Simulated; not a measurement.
# Ru2AlNbMgK2H4, PBE: a self-consistent calculation at fixed positions

Program: an electronic-structure code (development build), plane waves with its own PAW datasets. The cell is a stack of two films. It was generated, and needn't be a real material.

## Input

Lengths are in Å, energies in eV and positions fractional. Keys for the starting density, mixing and convergence are left out.

```yaml
crystal:
  lattice:
    - [4.320276, -0.016504, 0.014444]
    - [-0.016504, 4.358679, 0.001335]
    - [0.033299, 0.003077, 9.941311]
  atoms:
    - { symbol: Ru, position: [0.393778, 0.062944, 0.083025] }
    - { symbol: Ru, position: [0.888087, 0.53271, 0.082601] }
    - { symbol: Al, position: [0.908508, 0.038485, 0.250023] }
    - { symbol: Nb, position: [0.387948, 0.54096, 0.256296] }
    - { symbol: Mg, position: [0.887458, 0.833443, 0.901112] }
    - { symbol: K, position: [0.856867, 0.809047, 0.439766] }
    - { symbol: K, position: [0.381977, 0.277414, 0.705298] }
    - { symbol: H, position: [0.870778, 0.805456, 0.697126] }
    - { symbol: H, position: [0.376799, 0.330127, 0.441057] }
    - { symbol: H, position: [0.371501, 0.804826, 0.893403] }
    - { symbol: H, position: [0.855256, 0.319867, 0.90447] }
kpoints:
  mp_grid: { grid: [4, 4, 2], shift: [0.5, 0.5, 0.0] }
magnetization:
  spin_polarized: false
scf:
  occupations: { method: fermi_dirac }
  lower_state_search: "off"
hamiltonian:
  pseudopotentials: { kind: paw }
  xc: pbe
basis:
  ecutwfc: 420
```

## Result

- Free energy: -21905.3084 eV per cell, -1991.3917 eV per atom (its zero depends on the PAW datasets)
- Energy extrapolated to zero smearing: -21905.2182 eV per cell
- Valence electrons: 80
- k-points at the start of the run: 16
- Spin: not polarised

Electrons near each atom are the smooth valence density's integral over a sphere (radii in Å: Ru 1.40, Al 1.40, Nb 1.40, Mg 1.40, K 1.40, H 0.66). The spheres may overlap, only waves up to 11 Å⁻¹ are summed, and the values aren't ionic charges.

| Atom | Electrons |
|---|---|
| Ru 1 | 14.92 |
| Ru 2 | 15.12 |
| Al 3 | 2.37 |
| Nb 4 | 11.24 |
| Mg 5 | 9.30 |
| K 6 | 8.09 |
| K 7 | 7.83 |
| H 8 | 0.62 |
| H 9 | 0.62 |
| H 10 | 0.60 |
| H 11 | 0.61 |

Long-wave Fourier components of the smooth valence density, as its integral over the cell times exp(-iG·r), in electrons:

| h k l | d, Å | Re | Im |
|---|---|---|---|
| 0 0 1 | 9.941 | 24.1 | -17.7 |
| 0 0 2 | 4.971 | 3.97 | -11.1 |
| 0 1 0 | 4.359 | -3.24 | 6.65 |
| 1 0 0 | 4.320 | -0.78 | 1.19 |
| 0 1 1 | 3.993 | 5.05 | 9.00 |
| 0 1 -1 | 3.991 | -2.26 | -7.96 |
| 1 0 1 | 3.972 | 0.12 | 6.04 |
| 1 0 -1 | 3.953 | 5.89 | -2.41 |
| 0 0 3 | 3.314 | 0.48 | -14.0 |
| 0 1 2 | 3.278 | -4.28 | 11.2 |
| 0 1 -2 | 3.276 | 21.9 | 1.68 |
| 1 0 2 | 3.272 | 3.75 | 20.2 |
| 1 0 -2 | 3.250 | 19.7 | 2.79 |
| 1 -1 0 | 3.080 | 9.37 | -17.6 |

This state isn't known to be the ground state.
